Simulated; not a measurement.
# ReO6YSr2, PBE: a self-consistent calculation at fixed positions

Program: an electronic-structure code (development build), plane waves with its own PAW datasets. The cell matches entry 1534232 of the Crystallography Open Database, at 0.972 times its volume per atom.

## Input

Lengths are in Å, energies in eV and positions fractional. Keys for the starting density, mixing and convergence are left out.

```yaml
crystal:
  lattice:
    - [0.0, 4.059917, 4.059917]
    - [4.059917, 0.0, 4.059917]
    - [4.059917, 4.059917, 0.0]
  atoms:
    - { symbol: Re, position: [0.0, 0.0, 0.0] }
    - { symbol: O, position: [0.75, 0.25, 0.25] }
    - { symbol: O, position: [0.25, 0.75, 0.25] }
    - { symbol: O, position: [0.25, 0.75, 0.75] }
    - { symbol: O, position: [0.75, 0.25, 0.75] }
    - { symbol: O, position: [0.25, 0.25, 0.75] }
    - { symbol: O, position: [0.75, 0.75, 0.25] }
    - { symbol: "Y", position: [0.5, 0.5, 0.5] }
    - { symbol: Sr, position: [0.25, 0.25, 0.25] }
    - { symbol: Sr, position: [0.75, 0.75, 0.75] }
kpoints:
  mp_grid: { grid: [4, 4, 4], shift: [0.0, 0.0, 0.0] }
magnetization:
  spin_polarized: false
scf:
  occupations: { method: fermi_dirac }
  lower_state_search: "off"
hamiltonian:
  pseudopotentials: { kind: paw }
  xc: pbe
basis:
  ecutwfc: 420
```

## Result

- Free energy: -25219.0287 eV per cell, -2521.9029 eV per atom (its zero depends on the PAW datasets)
- Energy extrapolated to zero smearing: -25218.9458 eV per cell
- Valence electrons: 82
- k-points at the start of the run: 8
- Spin: not polarised

Electrons near each atom are the smooth valence density's integral over a sphere (radii in Å: Re 1.40, O 0.95, Y 1.40, Sr 1.40). The spheres may overlap, only waves up to 11 Å⁻¹ are summed, and the values aren't ionic charges.

| Atom | Electrons |
|---|---|
| Re 1 | 13.96 |
| O 2 | 5.74 |
| O 3 | 5.74 |
| O 4 | 5.74 |
| O 5 | 5.74 |
| O 6 | 5.74 |
| O 7 | 5.74 |
| Y 8 | 10.10 |
| Sr 9 | 7.99 |
| Sr 10 | 7.99 |

Long-wave Fourier components of the smooth valence density, as its integral over the cell times exp(-iG·r), in electrons:

| h k l | d, Å | Re | Im |
|---|---|---|---|
| 0 0 1 | 4.688 | 3.38 | 0.00 |
| 0 1 0 | 4.688 | 3.38 | 0.00 |
| 1 0 0 | 4.688 | 3.38 | 0.00 |
| 1 1 1 | 4.688 | 3.38 | 0.00 |
| 0 1 1 | 4.060 | 15.5 | 0.00 |
| 1 0 1 | 4.060 | 15.5 | 0.00 |
| 1 1 0 | 4.060 | 15.5 | 0.00 |
| 0 1 -1 | 2.871 | 12.8 | 0.00 |
| 1 0 -1 | 2.871 | 12.8 | 0.00 |
| 1 1 2 | 2.871 | 12.8 | 0.00 |
| 1 -1 0 | 2.871 | 12.8 | 0.00 |
| 1 2 1 | 2.871 | 12.8 | 0.00 |
| 2 1 1 | 2.871 | 12.8 | 0.00 |
| 0 1 2 | 2.448 | 2.18 | 0.00 |

This state isn't known to be the ground state.
